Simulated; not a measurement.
# Cu2Pt2Se2, BLYP with spin-orbit coupling: a self-consistent calculation at fixed positions

Program: an electronic-structure code (development build), plane waves with its own PAW datasets. The cell is a known structure type with other elements put in, at an estimated volume. It was generated, and needn't be a real material.

## Input

Lengths are in Å, energies in eV and positions fractional. Keys for the starting density, mixing and convergence are left out.

```yaml
crystal:
  lattice:
    - [3.990122, 0.0, 0.0]
    - [0.0, 3.956102, 0.0]
    - [0.0, 0.0, 6.133416]
  atoms:
    - { symbol: Cu, position: [0.25, 0.75, 0.105], spin: 1, spin_axis: [0.0, 0.0, 1.0] }
    - { symbol: Cu, position: [0.75, 0.25, 0.895], spin: 1, spin_axis: [0.0, 0.0, 1.0] }
    - { symbol: Pt, position: [0.25, 0.25, 0.449] }
    - { symbol: Pt, position: [0.75, 0.75, 0.551] }
    - { symbol: Se, position: [0.25, 0.25, 0.873] }
    - { symbol: Se, position: [0.75, 0.75, 0.127] }
kpoints:
  mp_grid: { grid: [5, 5, 3], shift: [0.0, 0.0, 0.5] }
magnetization:
  noncollinear: true
  spin_orbit: true
scf:
  occupations: { method: fermi_dirac }
hamiltonian:
  pseudopotentials: { kind: paw_fr }
  xc: blyp
basis:
  ecutwfc: 420
```

## Result

- Free energy: -49392.1101 eV per cell, -8232.0184 eV per atom (its zero depends on the PAW datasets)
- Energy extrapolated to zero smearing: -49392.0417 eV per cell
- Valence electrons: 106
- k-points at the start of the run: 18
- Spin: spinor wavefunctions, with every site's spin moment under 0.01 μB

Electrons near each atom are the smooth valence density's integral over a sphere (radii in Å: Cu 1.40, Pt 1.40, Se 1.40). The spheres may overlap, only waves up to 11 Å⁻¹ are summed, and the values aren't ionic charges.

| Atom | Electrons |
|---|---|
| Cu 1 | 19.70 |
| Cu 2 | 19.70 |
| Pt 3 | 16.76 |
| Pt 4 | 16.76 |
| Se 5 | 15.99 |
| Se 6 | 15.99 |

Long-wave Fourier components of the smooth valence density, as its integral over the cell times exp(-iG·r), in electrons:

| h k l | d, Å | Re | Im |
|---|---|---|---|
| 0 0 1 | 6.133 | 17.9 | 0.00 |
| 1 0 1 | 3.345 | -9.52 | 0.00 |
| 1 0 -1 | 3.345 | 9.52 | 0.00 |
| 0 1 1 | 3.325 | 27.7 | 0.00 |
| 0 1 -1 | 3.325 | -27.7 | 0.00 |
| 0 0 2 | 3.067 | 24.6 | 0.00 |
| 1 1 0 | 2.809 | -12.8 | 0.00 |
| 1 -1 0 | 2.809 | 12.8 | 0.00 |
| 1 1 1 | 2.554 | 25.0 | 0.00 |
| 1 1 -1 | 2.554 | 25.0 | 0.00 |
| 1 -1 1 | 2.554 | -25.0 | 0.00 |
| 1 -1 -1 | 2.554 | -25.0 | 0.00 |
| 1 0 2 | 2.432 | 3.70 | 0.00 |
| 1 0 -2 | 2.432 | -3.70 | 0.00 |

This state isn't known to be the ground state.
